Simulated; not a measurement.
# Ge2Mn2Ca2, HSE06: a self-consistent calculation at fixed positions

Program: an electronic-structure code (development build), plane waves with its own PAW datasets. The cell is a known structure type with other elements put in, then strained and with its atoms displaced. It was generated, and needn't be a real material.

## Input

Lengths are in Å, energies in eV and positions fractional. Keys for the starting density, mixing and convergence are left out.

```yaml
crystal:
  lattice:
    - [4.303224, -0.008267, -0.044791]
    - [-0.008267, 4.133555, 0.048571]
    - [-0.074907, 0.081229, 7.035642]
  atoms:
    - { symbol: Ge, position: [0.260995, 0.255059, 0.729436] }
    - { symbol: Ge, position: [0.766294, 0.756783, 0.273386] }
    - { symbol: Mn, position: [0.732097, 0.252155, 0.507303], spin: 4.5 }
    - { symbol: Mn, position: [0.252984, 0.741241, 0.489655], spin: 4.5 }
    - { symbol: Ca, position: [0.257817, 0.252197, 0.159511] }
    - { symbol: Ca, position: [0.738467, 0.744172, 0.824402] }
kpoints:
  mp_grid: { grid: [3, 3, 2], shift: [0, 0, 0] }
magnetization:
  spin_polarized: true
scf:
  occupations: { method: fermi_dirac }
hamiltonian:
  pseudopotentials: { kind: paw }
  xc: hse06
basis:
  ecutwfc: 420
```

## Result

The hybrid ran on the mesh above. Its free energy and density were then corrected to a 4×4×3 mesh, by adding the change that a PBE run showed between the two meshes.

- Free energy: -20026.1561 eV per cell, -3337.6927 eV per atom (its zero depends on the PAW datasets)
- Valence electrons: 78
- k-points at the start of the run: 10
- Spin: collinear
- Total spin moment of the cell: about 0.0 μB

Electrons near each atom are the smooth valence density's integral over a sphere (radii in Å: Ge 1.40, Mn 1.40, Ca 1.40). The spheres may overlap, only waves up to 11 Å⁻¹ are summed, and the values aren't ionic charges. The spin moments are the program's own, from other spheres that don't overlap.

| Atom | Electrons | Spin moment, μB |
|---|---|---|
| Ge 1 | 13.19 | 0.00 |
| Ge 2 | 13.18 | 0.00 |
| Mn 3 | 14.21 | -4.12 |
| Mn 4 | 14.20 | 4.10 |
| Ca 5 | 8.47 | 0.00 |
| Ca 6 | 8.50 | 0.00 |

Long-wave Fourier components of the smooth valence density, as the integral over the cell of the density times exp(-iG·r), in electrons:

| h k l | d, Å | Re | Im |
|---|---|---|---|
| 0 0 1 | 7.033 | -22.6 | 0.21 |
| 1 0 0 | 4.303 | -2.12 | -0.12 |
| 0 1 0 | 4.133 | -1.05 | -0.02 |
| 1 0 -1 | 3.705 | -7.88 | 1.36 |
| 1 0 1 | 3.636 | 9.94 | -2.74 |
| 0 1 1 | 3.600 | 12.1 | -1.63 |
| 0 1 -1 | 3.527 | -10.7 | 0.17 |
| 0 0 2 | 3.517 | -4.66 | 0.14 |
| 1 -1 0 | 2.986 | 10.0 | -1.48 |
| 1 1 0 | 2.975 | -9.80 | 3.53 |
| 1 -1 -1 | 2.780 | 22.7 | 0.13 |
| 1 0 -2 | 2.751 | 10.4 | -1.27 |
| 1 1 1 | 2.742 | -20.9 | -2.21 |
| 1 1 -1 | 2.738 | -23.2 | -1.20 |

This state isn't known to be the ground state. The atoms' spin moments are those before the correction to the finer mesh.
